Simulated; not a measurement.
# ICsCl2, PBE: a self-consistent calculation at fixed positions

Program: an electronic-structure code (development build), plane waves with its own PAW datasets. The cell is disordered. It was generated, and needn't be a real material.

## Input

Lengths are in Å, energies in eV and positions fractional. Keys for the starting density, mixing and convergence are left out.

```yaml
crystal:
  lattice:
    - [5.318879, -0.37267, -0.732567]
    - [0.719159, 4.794497, -0.044335]
    - [0.312617, 0.583399, 5.823061]
  atoms:
    - { symbol: I, position: [0.22313, 0.602433, 0.080027] }
    - { symbol: Cs, position: [0.720268, 0.945363, 0.404559] }
    - { symbol: Cl, position: [0.211969, 0.389373, 0.553682] }
    - { symbol: Cl, position: [0.015411, 0.146914, 0.907537] }
kpoints:
  mp_grid: { grid: [4, 4, 3], shift: [0.0, 0.0, 0.5] }
magnetization:
  spin_polarized: false
scf:
  occupations: { method: fermi_dirac }
  lower_state_search: "off"
hamiltonian:
  pseudopotentials: { kind: paw }
  xc: pbe
basis:
  ecutwfc: 420
```

## Result

- Free energy: -15345.0587 eV per cell, -3836.2647 eV per atom (its zero depends on the PAW datasets)
- Energy extrapolated to zero smearing: -15345.0140 eV per cell
- Valence electrons: 40
- k-points at the start of the run: 26
- Spin: not polarised

Electrons near each atom are the smooth valence density's integral over a sphere (radii in Å: I 1.40, Cs 1.40, Cl 1.28). The spheres may overlap, only waves up to 11 Å⁻¹ are summed, and the values aren't ionic charges.

| Atom | Electrons |
|---|---|
| I 1 | 14.97 |
| Cs 2 | 6.68 |
| Cl 3 | 6.11 |
| Cl 4 | 6.14 |

Long-wave Fourier components of the smooth valence density, as its integral over the cell times exp(-iG·r), in electrons:

| h k l | d, Å | Re | Im |
|---|---|---|---|
| 0 0 1 | 5.805 | 6.75 | -5.44 |
| 1 0 0 | 5.339 | 8.23 | -14.0 |
| 0 1 0 | 4.806 | -6.42 | 2.27 |
| 1 0 -1 | 4.137 | 7.03 | -13.1 |
| 0 1 1 | 3.909 | 1.19 | 7.51 |
| 1 0 1 | 3.751 | 3.52 | -7.64 |
| 1 1 0 | 3.741 | 2.07 | 13.1 |
| 0 1 -1 | 3.525 | -12.8 | 2.04 |
| 1 -1 0 | 3.424 | -2.92 | 18.1 |
| 1 1 1 | 3.164 | 17.2 | -0.22 |
| 1 -1 -1 | 3.145 | -9.20 | -2.59 |
| 1 1 -1 | 3.126 | 3.01 | 2.34 |
| 0 0 2 | 2.902 | 10.3 | -4.78 |
| 1 -1 1 | 2.786 | -3.42 | 7.62 |

This state isn't known to be the ground state.
